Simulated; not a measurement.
# SnMnNi2, a composed functional: a self-consistent calculation at fixed positions

Program: an electronic-structure code (development build), plane waves with its own PAW datasets. The cell matches entry 1537755 of the Crystallography Open Database, at 0.990 times its volume per atom.

## Input

Lengths are in Å, energies in eV and positions fractional. Keys for the starting density, mixing and convergence are left out.

```yaml
crystal:
  lattice:
    - [0.0, 3.019326, 3.019326]
    - [3.019326, 0.0, 3.019326]
    - [3.019326, 3.019326, 0.0]
  atoms:
    - { symbol: Sn, position: [0.5, 0.5, 0.5], spin: 0.0 }
    - { symbol: Mn, position: [0.0, 0.0, 0.0], spin: 4.5 }
    - { symbol: Ni, position: [0.25, 0.25, 0.25], spin: 2.0 }
    - { symbol: Ni, position: [0.75, 0.75, 0.75], spin: 2.0 }
kpoints:
  mp_grid: { grid: [5, 5, 5], shift: [0, 0, 0] }
magnetization:
  spin_polarized: true
scf:
  occupations: { method: gaussian, width: 0.0347 }
hamiltonian:
  pseudopotentials: { kind: paw }
  xc:
    exchange: pbe
    correlation: pbe
    exx: [{ coeff: 0.26, omega: 1.067 }, { coeff: 0.04 }]
basis:
  ecutwfc: 420
```

## Result

- Free energy: -21603.1238 eV per cell, -5400.7810 eV per atom (its zero depends on the PAW datasets)
- Energy extrapolated to zero smearing: -21603.1234 eV per cell
- Valence electrons: 65
- k-points at the start of the run: 10
- Spin: collinear
- Total spin moment of the cell: about 4.6 μB

Electrons near each atom are the smooth valence density's integral over a sphere (radii in Å: Sn 1.40, Mn 1.40, Ni 1.38). The spheres may overlap, only waves up to 11 Å⁻¹ are summed, and the values aren't ionic charges. The spin moments are the program's own, from other spheres that don't overlap.

| Atom | Electrons | Spin moment, μB |
|---|---|---|
| Sn 1 | 12.60 | -0.03 |
| Mn 2 | 14.38 | 4.00 |
| Ni 3 | 17.86 | 0.31 |
| Ni 4 | 17.86 | 0.31 |

Long-wave Fourier components of the smooth valence density, as its integral over the cell times exp(-iG·r), in electrons:

| h k l | d, Å | Re | Im |
|---|---|---|---|
| 0 0 1 | 3.486 | 2.07 | 0.00 |
| 0 1 0 | 3.486 | 2.07 | 0.00 |
| 1 0 0 | 3.486 | 2.07 | 0.00 |
| 1 1 1 | 3.486 | 2.07 | 0.00 |
| 0 1 1 | 3.019 | -8.88 | 0.00 |
| 1 0 1 | 3.019 | -8.88 | 0.00 |
| 1 1 0 | 3.019 | -8.88 | 0.00 |
| 1 2 1 | 2.135 | 35.8 | 0.00 |
| 2 1 1 | 2.135 | 35.8 | 0.00 |
| 0 1 -1 | 2.135 | 35.8 | 0.00 |
| 1 0 -1 | 2.135 | 35.8 | 0.00 |
| 1 1 2 | 2.135 | 35.8 | 0.00 |
| 1 -1 0 | 2.135 | 35.8 | 0.00 |
| 0 1 2 | 1.821 | 2.24 | 0.00 |

This state isn't known to be the ground state.
